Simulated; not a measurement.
# BaTiO3, a composed functional: a self-consistent calculation at fixed positions

Program: an electronic-structure code (development build), plane waves with its own PAW datasets. The cell matches entry 9015616 of the Crystallography Open Database, at 1.008 times its volume per atom.

## Input

Lengths are in Å, energies in eV and positions fractional. Keys for the starting density, mixing and convergence are left out.

```yaml
crystal:
  lattice:
    - [4.01412886, 0.0, 0.0]
    - [0.01099912, 4.01410881, 0.0]
    - [0.01099912, 0.01096904, 4.01409878]
  atoms:
    - { symbol: Ba, position: [0.0, 0.0, 0.0] }
    - { symbol: Ti, position: [0.4847, 0.4847, 0.4847] }
    - { symbol: O, position: [0.5088, 0.5088, 0.0183] }
    - { symbol: O, position: [0.0183, 0.5088, 0.5088] }
    - { symbol: O, position: [0.5088, 0.0183, 0.5088] }
kpoints:
  mp_grid: { grid: [2, 2, 2], shift: [0, 0, 0] }
magnetization:
  spin_polarized: false
scf:
  occupations: { method: fermi_dirac }
hamiltonian:
  pseudopotentials: { kind: paw }
  xc:
    exchange: pbe
    correlation: pbe
    exx: { coeff: 0.451, omega: 0.172 }
basis:
  ecutwfc: 420
```

## Result

The hybrid ran on the mesh above. Its free energy and density were then corrected to a 5×5×5 mesh, by adding the change that a PBE run showed between the two meshes.

- Free energy: -10167.1069 eV per cell, -2033.4214 eV per atom (its zero depends on the PAW datasets)
- Valence electrons: 40
- k-points at the start of the run: 4
- Spin: not polarised

Electrons near each atom are the smooth valence density's integral over a sphere (radii in Å: Ba 1.40, Ti 1.40, O 0.95). The spheres may overlap, only waves up to 11 Å⁻¹ are summed, and the values aren't ionic charges.

| Atom | Electrons |
|---|---|
| Ba 1 | 7.42 |
| Ti 2 | 11.74 |
| O 3 | 5.79 |
| O 4 | 5.79 |
| O 5 | 5.79 |

Long-wave Fourier components of the smooth valence density, as its integral over the cell times exp(-iG·r), in electrons:

| h k l | d, Å | Re | Im |
|---|---|---|---|
| 0 1 0 | 4.014 | -8.44 | -0.87 |
| 0 0 1 | 4.014 | -8.44 | -0.87 |
| 1 0 0 | 4.014 | -8.44 | -0.87 |
| 0 1 1 | 2.842 | 5.37 | 2.35 |
| 1 0 1 | 2.842 | 5.37 | 2.35 |
| 1 1 0 | 2.842 | 5.37 | 2.35 |
| 0 1 -1 | 2.834 | 5.38 | 0.00 |
| 1 -1 0 | 2.834 | 5.38 | 0.00 |
| 1 0 -1 | 2.834 | 5.38 | 0.00 |
| 1 1 1 | 2.324 | 7.25 | -4.14 |
| 1 1 -1 | 2.315 | 7.25 | -1.38 |
| 1 -1 1 | 2.315 | 7.25 | -1.38 |
| 1 -1 -1 | 2.315 | 7.25 | 1.38 |
| 0 2 0 | 2.007 | 14.7 | -0.51 |

This state isn't known to be the ground state.
